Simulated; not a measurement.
# Se4Cm2, B3LYP5: a self-consistent calculation at fixed positions

Program: an electronic-structure code (development build), plane waves with its own PAW datasets. The cell matches entry 9008340 of the Crystallography Open Database, at 1.049 times its volume per atom.

## Input

Lengths are in Å, energies in eV and positions fractional. Keys for the starting density, mixing and convergence are left out.

```yaml
crystal:
  lattice:
    - [4.161666, 0.0, 0.0]
    - [0.0, 4.161666, 0.0]
    - [0.0, 0.0, 8.50317]
  atoms:
    - { symbol: Se, position: [0.0, 0.0, 0.0] }
    - { symbol: Se, position: [0.5, 0.5, 0.0] }
    - { symbol: Se, position: [0.5, 0.0, 0.63] }
    - { symbol: Se, position: [0.0, 0.5, 0.37] }
    - { symbol: Cm, position: [0.5, 0.0, 0.27], spin: 7.0 }
    - { symbol: Cm, position: [0.0, 0.5, 0.73], spin: -7.0 }
kpoints:
  mp_grid: { grid: [3, 3, 1], shift: [0, 0, 0] }
magnetization:
  spin_polarized: true
scf:
  occupations: { method: methfessel_paxton, width: 0.036 }
hamiltonian:
  pseudopotentials: { kind: paw }
  xc: b3lyp5
basis:
  ecutwfc: 420
```

## Result

The hybrid ran on the mesh above. Its free energy and density were then corrected to a 4×4×2 mesh, by adding the change that a BLYP run showed between the two meshes.

- Free energy: -54295.5287 eV per cell, -9049.2548 eV per atom (its zero depends on the PAW datasets)
- Valence electrons: 100
- Spin: collinear
- Total spin moment of the cell: about 0.0 μB

Electrons near each atom are the smooth valence density's integral over a sphere (radii in Å: Se 1.40, Cm 1.40). The spheres may overlap, only waves up to 11 Å⁻¹ are summed, and the values aren't ionic charges. The spin moments are the program's own, from other spheres that don't overlap.

| Atom | Electrons | Spin moment, μB |
|---|---|---|
| Se 1 | 14.97 | -0.09 |
| Se 2 | 14.97 | -0.09 |
| Se 3 | 15.14 | 0.01 |
| Se 4 | 15.14 | -0.01 |
| Cm 5 | 15.23 | 6.83 |
| Cm 6 | 15.24 | -6.84 |

Long-wave Fourier components of the smooth valence density, as its integral over the cell times exp(-iG·r), in electrons:

| h k l | d, Å | Re | Im |
|---|---|---|---|
| 0 0 1 | 8.503 | 5.37 | 0.01 |
| 0 1 1 | 3.738 | 0.00 | -4.73 |
| 0 1 -1 | 3.738 | 0.00 | 4.73 |
| 1 0 1 | 3.738 | 0.00 | 4.73 |
| 1 0 -1 | 3.738 | 0.00 | -4.73 |
| 0 1 2 | 2.974 | 0.00 | -17.1 |
| 0 1 -2 | 2.974 | 0.00 | 17.1 |
| 1 0 2 | 2.974 | 0.00 | 17.1 |
| 1 0 -2 | 2.974 | 0.00 | -17.1 |
| 1 1 0 | 2.943 | -18.8 | 0.00 |
| 1 -1 0 | 2.943 | -18.9 | 0.00 |
| 0 0 3 | 2.834 | 43.6 | 0.00 |
| 1 1 1 | 2.781 | 37.2 | -0.01 |
| 1 1 -1 | 2.781 | 37.2 | 0.01 |

This state isn't known to be the ground state. An open f shell has many self-consistent states, and a run often ends in a higher one.
